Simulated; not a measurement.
# Tl4Zr2S6, a composed functional: a self-consistent calculation at fixed positions

Program: an electronic-structure code (development build), plane waves with its own PAW datasets. The cell is strained, with displaced atoms. It was generated, and needn't be a real material.

## Input

Lengths are in Å, energies in eV and positions fractional. Keys for the starting density, mixing and convergence are left out.

```yaml
crystal:
  lattice:
    - [7.886869, 0.030546, 0.071494]
    - [0.014529, 3.743019, -0.026571]
    - [-1.24005, -0.077059, 10.234932]
  atoms:
    - { symbol: Tl, position: [0.058835, 0.297635, 0.655561] }
    - { symbol: Tl, position: [0.934273, 0.732789, 0.333918] }
    - { symbol: Tl, position: [0.756122, 0.173327, 0.003527] }
    - { symbol: Tl, position: [0.259255, 0.744986, 0.972892] }
    - { symbol: Zr, position: [0.398173, 0.2705, 0.361115] }
    - { symbol: Zr, position: [0.588305, 0.768672, 0.658583] }
    - { symbol: S, position: [0.102148, 0.239215, 0.181677] }
    - { symbol: S, position: [0.849058, 0.657402, 0.816176] }
    - { symbol: S, position: [0.450335, 0.241138, 0.779479] }
    - { symbol: S, position: [0.522405, 0.7767, 0.212605] }
    - { symbol: S, position: [0.676473, 0.290772, 0.508736] }
    - { symbol: S, position: [0.298831, 0.717792, 0.47863] }
kpoints:
  mp_grid: { grid: [3, 5, 2], shift: [0.0, 0.0, 0.5] }
magnetization:
  spin_polarized: false
scf:
  occupations: { method: fermi_dirac }
  lower_state_search: "off"
hamiltonian:
  pseudopotentials: { kind: paw }
  xc:
    exchange: { pbe: { weight: 1.0, kappa: 0.511, mu: 0.2666 } }
    correlation: lyp
basis:
  ecutwfc: 420
```

## Result

- Free energy: -59794.3003 eV per cell, -4982.8584 eV per atom (its zero depends on the PAW datasets)
- Energy extrapolated to zero smearing: -59794.2949 eV per cell
- Valence electrons: 112
- k-points at the start of the run: 15
- Spin: not polarised

Electrons near each atom are the smooth valence density's integral over a sphere (radii in Å: Tl 1.40, Zr 1.40, S 1.32). The spheres may overlap, only waves up to 11 Å⁻¹ are summed, and the values aren't ionic charges.

| Atom | Electrons |
|---|---|
| Tl 1 | 11.19 |
| Tl 2 | 11.22 |
| Tl 3 | 11.21 |
| Tl 4 | 11.16 |
| Zr 5 | 10.11 |
| Zr 6 | 10.02 |
| S 7 | 5.25 |
| S 8 | 5.36 |
| S 9 | 5.39 |
| S 10 | 5.29 |
| S 11 | 5.50 |
| S 12 | 5.62 |

Long-wave Fourier components of the smooth valence density, as the integral over the cell of the density times exp(-iG·r), in electrons:

| h k l | d, Å | Re | Im |
|---|---|---|---|
| 0 0 1 | 10.245 | -6.08 | 1.72 |
| 1 0 0 | 7.838 | -3.12 | -0.27 |
| 1 0 -1 | 6.589 | 8.21 | 3.77 |
| 1 0 1 | 5.916 | -1.63 | -0.42 |
| 0 0 2 | 5.122 | -0.01 | 3.18 |
| 1 0 -2 | 4.525 | -6.83 | 0.32 |
| 1 0 2 | 4.085 | 0.42 | -2.29 |
| 2 0 0 | 3.919 | 1.75 | 2.93 |
| 2 0 -1 | 3.804 | -31.7 | 3.76 |
| 0 1 0 | 3.743 | -2.42 | 0.70 |
| 2 0 1 | 3.532 | -7.60 | -0.57 |
| 0 1 -1 | 3.532 | 4.10 | 3.81 |
| 0 1 1 | 3.499 | 8.74 | -0.57 |
| 0 0 3 | 3.415 | 26.3 | 1.26 |

This state isn't known to be the ground state.
